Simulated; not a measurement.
# B2Os3Lu, BLYP: a self-consistent calculation at fixed positions

Program: an electronic-structure code (development build), plane waves with its own PAW datasets. The cell matches entry 1510750 of the Crystallography Open Database, at 1.008 times its volume per atom.

## Input

Lengths are in Å, energies in eV and positions fractional. Keys for the starting density, mixing and convergence are left out.

```yaml
crystal:
  lattice:
    - [5.468882, 0.0, 0.0]
    - [-2.734441, 4.736193, 0.0]
    - [0.0, 0.0, 3.071798]
  atoms:
    - { symbol: B, position: [0.3333, 0.6667, 0.0] }
    - { symbol: B, position: [0.6666, 0.3333, 0.0] }
    - { symbol: Os, position: [0.5, 0.0, 0.5] }
    - { symbol: Os, position: [0.5, 0.5, 0.5] }
    - { symbol: Os, position: [0.0, 0.5, 0.5] }
    - { symbol: Lu, position: [0.0, 0.0, 0.0] }
kpoints:
  mp_grid: { grid: [4, 4, 6], shift: [0.0, 0.0, 0.0] }
magnetization:
  spin_polarized: false
scf:
  occupations: { method: gaussian, width: 0.2098 }
  lower_state_search: "off"
hamiltonian:
  pseudopotentials: { kind: paw }
  xc: blyp
basis:
  ecutwfc: 420
```

## Result

- Free energy: -49298.4351 eV per cell, -8216.4059 eV per atom (its zero depends on the PAW datasets)
- Energy extrapolated to zero smearing: -49298.3812 eV per cell
- Valence electrons: 79
- k-points at the start of the run: 28
- Spin: not polarised

Electrons near each atom are the smooth valence density's integral over a sphere (radii in Å: B 1.15, Os 1.40, Lu 1.40). The spheres may overlap, only waves up to 11 Å⁻¹ are summed, and the values aren't ionic charges.

| Atom | Electrons |
|---|---|
| B 1 | 3.33 |
| B 2 | 3.33 |
| Os 3 | 15.24 |
| Os 4 | 15.24 |
| Os 5 | 15.24 |
| Lu 6 | 22.97 |

Long-wave Fourier components of the smooth valence density, as its integral over the cell times exp(-iG·r), in electrons:

| h k l | d, Å | Re | Im |
|---|---|---|---|
| 0 1 0 | 4.736 | 6.25 | 0.00 |
| 1 0 0 | 4.736 | 6.25 | 0.00 |
| 1 -1 0 | 4.736 | 6.25 | 0.00 |
| 0 0 1 | 3.072 | -7.65 | 0.00 |
| 1 1 0 | 2.734 | 10.2 | 0.00 |
| 1 -2 0 | 2.734 | 10.2 | 0.00 |
| 2 -1 0 | 2.734 | 10.2 | 0.00 |
| 0 1 1 | 2.577 | 22.1 | 0.00 |
| 0 1 -1 | 2.577 | 22.1 | 0.00 |
| 1 0 1 | 2.577 | 22.1 | 0.00 |
| 1 0 -1 | 2.577 | 22.1 | 0.00 |
| 1 -1 1 | 2.577 | 22.1 | 0.00 |
| 1 -1 -1 | 2.577 | 22.1 | 0.00 |
| 0 2 0 | 2.368 | 33.9 | 0.00 |

This state isn't known to be the ground state.
